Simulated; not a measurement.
# Cu2Au4, HSE06: a self-consistent calculation at fixed positions

Program: an electronic-structure code (development build), plane waves with its own PAW datasets. The cell is a known structure type with other elements put in, then strained and with its atoms displaced. It was generated, and needn't be a real material.

## Input

Lengths are in Å, energies in eV and positions fractional. Keys for the starting density, mixing and convergence are left out.

```yaml
crystal:
  lattice:
    - [5.475207, -0.150586, 0.035795]
    - [-0.150586, 5.332183, 0.026377]
    - [0.023739, 0.017493, 3.539542]
  atoms:
    - { symbol: Cu, position: [0.989903, 0.971342, 0.032612], spin: 1.0 }
    - { symbol: Cu, position: [0.465821, 0.482103, 0.430082], spin: 1.0 }
    - { symbol: Au, position: [0.235092, 0.285468, 0.056924] }
    - { symbol: Au, position: [0.21496, 0.825469, 0.422058] }
    - { symbol: Au, position: [0.72328, 0.676038, 0.954213] }
    - { symbol: Au, position: [0.827973, 0.20251, 0.512352] }
kpoints:
  mp_grid: { grid: [2, 2, 3], shift: [0, 0, 0] }
magnetization:
  spin_polarized: true
scf:
  occupations: { method: gaussian, width: 0.2535 }
hamiltonian:
  pseudopotentials: { kind: paw }
  xc: hse06
basis:
  ecutwfc: 420
```

## Result

The hybrid ran on the mesh above. Its free energy and density were then corrected to a 4×4×5 mesh, by adding the change that a PBE run showed between the two meshes.

- Free energy: -65850.0227 eV per cell, -10975.0038 eV per atom (its zero depends on the PAW datasets)
- Valence electrons: 114
- k-points at the start of the run: 8
- Spin: collinear, with every site's spin moment under 0.01 μB

Electrons near each atom are the smooth valence density's integral over a sphere (radii in Å: Cu 1.40, Au 1.40). The spheres may overlap, only waves up to 11 Å⁻¹ are summed, and the values aren't ionic charges.

| Atom | Electrons |
|---|---|
| Cu 1 | 20.78 |
| Cu 2 | 19.49 |
| Au 3 | 18.38 |
| Au 4 | 18.20 |
| Au 5 | 18.08 |
| Au 6 | 17.93 |

Long-wave Fourier components of the smooth valence density, as its integral over the cell times exp(-iG·r), in electrons:

| h k l | d, Å | Re | Im |
|---|---|---|---|
| 1 0 0 | 5.468 | 10.3 | -4.27 |
| 0 1 0 | 5.326 | 1.14 | -1.21 |
| 1 -1 0 | 3.926 | 38.2 | 1.02 |
| 1 1 0 | 3.713 | 32.4 | -3.48 |
| 0 0 1 | 3.539 | 1.40 | -16.0 |
| 1 0 1 | 2.990 | 3.81 | 5.03 |
| 0 1 1 | 2.962 | 10.2 | 5.74 |
| 1 0 -1 | 2.953 | 33.0 | 2.25 |
| 0 1 -1 | 2.934 | 12.9 | 4.84 |
| 2 0 0 | 2.734 | -9.75 | 6.35 |
| 0 2 0 | 2.663 | -4.01 | 6.61 |
| 1 -1 1 | 2.632 | 32.4 | -10.3 |
| 1 -1 -1 | 2.626 | 35.1 | 1.86 |
| 1 1 1 | 2.583 | -30.8 | -11.9 |

This state isn't known to be the ground state.
